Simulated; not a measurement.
# KYbS2, a composed functional: a self-consistent calculation at fixed positions

Program: an electronic-structure code (development build), plane waves with its own PAW datasets. The cell is a known structure type with other elements put in, then strained and with its atoms displaced. It was generated, and needn't be a real material.

## Input

Lengths are in Å, energies in eV and positions fractional. Keys for the starting density, mixing and convergence are left out.

```yaml
crystal:
  lattice:
    - [2.020469, 3.529917, -0.030792]
    - [-2.020816, 3.530117, 0.004382]
    - [-2.085432, 1.148708, 7.288966]
  atoms:
    - { symbol: K, position: [0.499665, 0.031442, 0.507143] }
    - { symbol: Yb, position: [0.968869, 0.995551, 0.995257] }
    - { symbol: S, position: [0.312314, 0.416837, 0.791097] }
    - { symbol: S, position: [0.736555, 0.521907, 0.217804] }
kpoints:
  mp_grid: { grid: [3, 3, 2], shift: [0, 0, 0] }
magnetization:
  spin_polarized: false
scf:
  occupations: { method: fermi_dirac, width: 0.0755 }
hamiltonian:
  pseudopotentials: { kind: paw }
  xc: { preset: r2scan0, exx: 0.065 }
basis:
  ecutwfc: 500
```

## Result

The hybrid ran on the mesh above. Its free energy and density were then corrected to a 5×5×3 mesh, by adding the change that an r2SCAN run showed between the two meshes.

- Free energy: -17165.2681 eV per cell, -4291.3170 eV per atom (its zero depends on the PAW datasets)
- Valence electrons: 45
- k-points at the start of the run: 10
- Spin: not polarised

Electrons near each atom are the smooth valence density's integral over a sphere (radii in Å: K 1.40, Yb 1.40, S 1.32). The spheres may overlap, only waves up to 11 Å⁻¹ are summed, and the values aren't ionic charges.

| Atom | Electrons |
|---|---|
| K 1 | 7.88 |
| Yb 2 | 21.93 |
| S 3 | 5.39 |
| S 4 | 5.30 |

Long-wave Fourier components of the smooth valence density, as its integral over the cell times exp(-iG·r), in electrons:

| h k l | d, Å | Re | Im |
|---|---|---|---|
| 0 0 1 | 7.275 | 16.6 | 0.93 |
| 0 0 2 | 3.637 | 17.5 | 0.92 |
| 1 1 0 | 3.489 | 11.0 | 5.04 |
| 0 1 1 | 3.469 | 12.8 | 2.48 |
| 1 0 0 | 3.452 | 10.0 | 3.66 |
| 1 0 -1 | 3.357 | 16.3 | 3.97 |
| 1 1 1 | 3.351 | 15.9 | 2.99 |
| 0 1 0 | 3.328 | 16.9 | -1.76 |
| 1 1 -1 | 2.974 | 25.9 | 2.72 |
| 0 1 2 | 2.966 | 26.2 | 0.73 |
| 1 0 1 | 2.925 | 25.1 | 2.54 |
| 1 0 -2 | 2.760 | 9.77 | 1.83 |
| 1 1 2 | 2.735 | 8.79 | 5.66 |
| 0 1 -1 | 2.719 | 8.58 | 0.15 |

This state isn't known to be the ground state.
